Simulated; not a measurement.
# Li2B2O4, a composed functional: a self-consistent calculation at fixed positions

Program: an electronic-structure code (development build), plane waves with its own PAW datasets. The cell is strained, with displaced atoms. It was generated, and needn't be a real material.

## Input

Lengths are in Å, energies in eV and positions fractional. Keys for the starting density, mixing and convergence are left out.

```yaml
crystal:
  lattice:
    - [-0.033387, 4.29573, 0.06159]
    - [4.285467, -0.033387, -0.07739]
    - [2.186084, 2.083386, -3.233205]
  atoms:
    - { symbol: Li, position: [0.504452, 0.499619, 0.001735] }
    - { symbol: Li, position: [0.259314, 0.748385, 0.509165] }
    - { symbol: B, position: [0.99414, 0.994506, 0.012022] }
    - { symbol: B, position: [0.75808, 0.264288, 0.488306] }
    - { symbol: O, position: [0.365422, 0.284117, 0.757815] }
    - { symbol: O, position: [0.722237, 0.122697, 0.245501] }
    - { symbol: O, position: [0.872533, 0.966746, 0.740914] }
    - { symbol: O, position: [0.034589, 0.620276, 0.249383] }
kpoints:
  mp_grid: { grid: [3, 3, 4], shift: [0, 0, 0] }
magnetization:
  spin_polarized: false
scf:
  occupations: { method: fermi_dirac, width: 0.0366 }
hamiltonian:
  pseudopotentials: { kind: paw }
  xc: { exchange: pbesol, correlation: pbesol, exx: { coeff: 0.225 } }
basis:
  ecutwfc: 420
```

## Result

The hybrid ran on the mesh above. Its free energy and density were then corrected to a 5×5×6 mesh, by adding the change that a PBEsol run showed between the two meshes.

- Free energy: -2973.9741 eV per cell, -371.7468 eV per atom (its zero depends on the PAW datasets)
- Valence electrons: 36
- k-points at the start of the run: 19
- Spin: not polarised

Electrons near each atom are the smooth valence density's integral over a sphere (radii in Å: Li 1.40, B 1.15, O 0.95). The spheres may overlap, only waves up to 11 Å⁻¹ are summed, and the values aren't ionic charges.

| Atom | Electrons |
|---|---|
| Li 1 | 3.65 |
| Li 2 | 3.65 |
| B 3 | 4.64 |
| B 4 | 4.67 |
| O 5 | 5.92 |
| O 6 | 5.96 |
| O 7 | 5.94 |
| O 8 | 6.02 |

Long-wave Fourier components of the smooth valence density, as the integral over the cell of the density times exp(-iG·r), in electrons:

| h k l | d, Å | Re | Im |
|---|---|---|---|
| 0 1 1 | 3.628 | 2.86 | 2.83 |
| 1 0 0 | 3.622 | 3.51 | 3.20 |
| 1 0 1 | 3.527 | 3.21 | -3.39 |
| 0 1 0 | 3.509 | 2.94 | -3.17 |
| 0 0 1 | 3.223 | 0.12 | -0.08 |
| 1 -1 0 | 3.055 | 0.16 | 0.70 |
| 1 1 1 | 3.010 | -0.19 | 0.03 |
| 1 -1 -1 | 2.270 | 4.39 | -12.4 |
| 1 1 2 | 2.206 | 4.81 | -12.4 |
| 1 1 0 | 2.194 | 4.08 | 11.3 |
| 1 -1 1 | 2.167 | 4.13 | 11.1 |
| 2 0 1 | 2.147 | -5.17 | -0.92 |
| 0 2 1 | 2.142 | -5.62 | -0.53 |
| 0 1 2 | 1.949 | -2.90 | 2.87 |

This state isn't known to be the ground state.
